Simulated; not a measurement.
# Ca2Sn2Si2O10, PBE: a self-consistent calculation at fixed positions

Program: an electronic-structure code (development build), plane waves with its own PAW datasets. The cell is disordered. It was generated, and needn't be a real material.

## Input

Lengths are in Å, energies in eV and positions fractional. Keys for the starting density, mixing and convergence are left out.

```yaml
crystal:
  lattice:
    - [6.362919, -0.129444, -1.356869]
    - [-0.627365, 6.429006, -0.057743]
    - [0.287483, -0.318359, 5.398629]
  atoms:
    - { symbol: Ca, position: [0.696631, 0.159419, 0.158046] }
    - { symbol: Ca, position: [0.860013, 0.898709, 0.663914] }
    - { symbol: Sn, position: [0.605802, 0.697127, 0.054383] }
    - { symbol: Sn, position: [0.183843, 0.626973, 0.895263] }
    - { symbol: Si, position: [0.913005, 0.343636, 0.626974] }
    - { symbol: Si, position: [0.362095, 0.406042, 0.255174] }
    - { symbol: O, position: [0.485469, 0.567626, 0.625808] }
    - { symbol: O, position: [0.227922, 0.820409, 0.543868] }
    - { symbol: O, position: [0.986901, 0.521984, 0.276922] }
    - { symbol: O, position: [0.14917, 0.124029, 0.292269] }
    - { symbol: O, position: [0.452504, 0.007145, 0.734079] }
    - { symbol: O, position: [0.050321, 0.299672, 0.017419] }
    - { symbol: O, position: [0.722031, 0.535412, 0.405535] }
    - { symbol: O, position: [0.395508, 0.998743, 0.381837] }
    - { symbol: O, position: [0.831809, 0.479533, 0.952496] }
    - { symbol: O, position: [0.524079, 0.306117, 0.747144] }
kpoints:
  mp_grid: { grid: [3, 3, 4], shift: [0.5, 0.0, 0.5] }
magnetization:
  spin_polarized: false
scf:
  occupations: { method: fermi_dirac }
  lower_state_search: "off"
hamiltonian:
  pseudopotentials: { kind: paw }
  xc: pbe
basis:
  ecutwfc: 420
```

## Result

- Free energy: -22600.0350 eV per cell, -1412.5022 eV per atom (its zero depends on the PAW datasets)
- Energy extrapolated to zero smearing: -22599.8563 eV per cell
- Valence electrons: 116
- k-points at the start of the run: 18
- Spin: not polarised

Electrons near each atom are the smooth valence density's integral over a sphere (radii in Å: Ca 1.40, Sn 1.40, Si 1.40, O 0.95). The spheres may overlap, only waves up to 11 Å⁻¹ are summed, and the values aren't ionic charges.

| Atom | Electrons |
|---|---|
| Ca 1 | 8.50 |
| Ca 2 | 8.38 |
| Sn 3 | 12.29 |
| Sn 4 | 12.27 |
| Si 5 | 3.22 |
| Si 6 | 2.99 |
| O 7 | 5.42 |
| O 8 | 5.33 |
| O 9 | 5.35 |
| O 10 | 5.32 |
| O 11 | 5.32 |
| O 12 | 5.49 |
| O 13 | 5.50 |
| O 14 | 5.29 |
| O 15 | 5.55 |
| O 16 | 5.32 |

Long-wave Fourier components of the smooth valence density, as its integral over the cell times exp(-iG·r), in electrons:

| h k l | d, Å | Re | Im |
|---|---|---|---|
| 0 1 0 | 6.391 | -12.9 | 7.69 |
| 1 0 0 | 6.378 | -5.61 | 4.32 |
| 0 0 1 | 5.328 | 8.04 | 2.46 |
| 1 -1 0 | 4.829 | -10.1 | -1.52 |
| 1 0 -1 | 4.466 | -1.22 | 10.2 |
| 0 1 -1 | 4.291 | -4.40 | -0.03 |
| 1 1 0 | 4.255 | -2.33 | -9.66 |
| 0 1 1 | 3.919 | -23.1 | -1.72 |
| 1 0 1 | 3.793 | 8.33 | 0.89 |
| 1 -1 -1 | 3.680 | -6.15 | 16.3 |
| 1 1 -1 | 3.642 | 10.5 | -9.11 |
| 1 -1 1 | 3.483 | -5.33 | 14.4 |
| 0 2 0 | 3.196 | 6.78 | -12.8 |
| 2 0 0 | 3.189 | 0.46 | -9.31 |

This state isn't known to be the ground state.
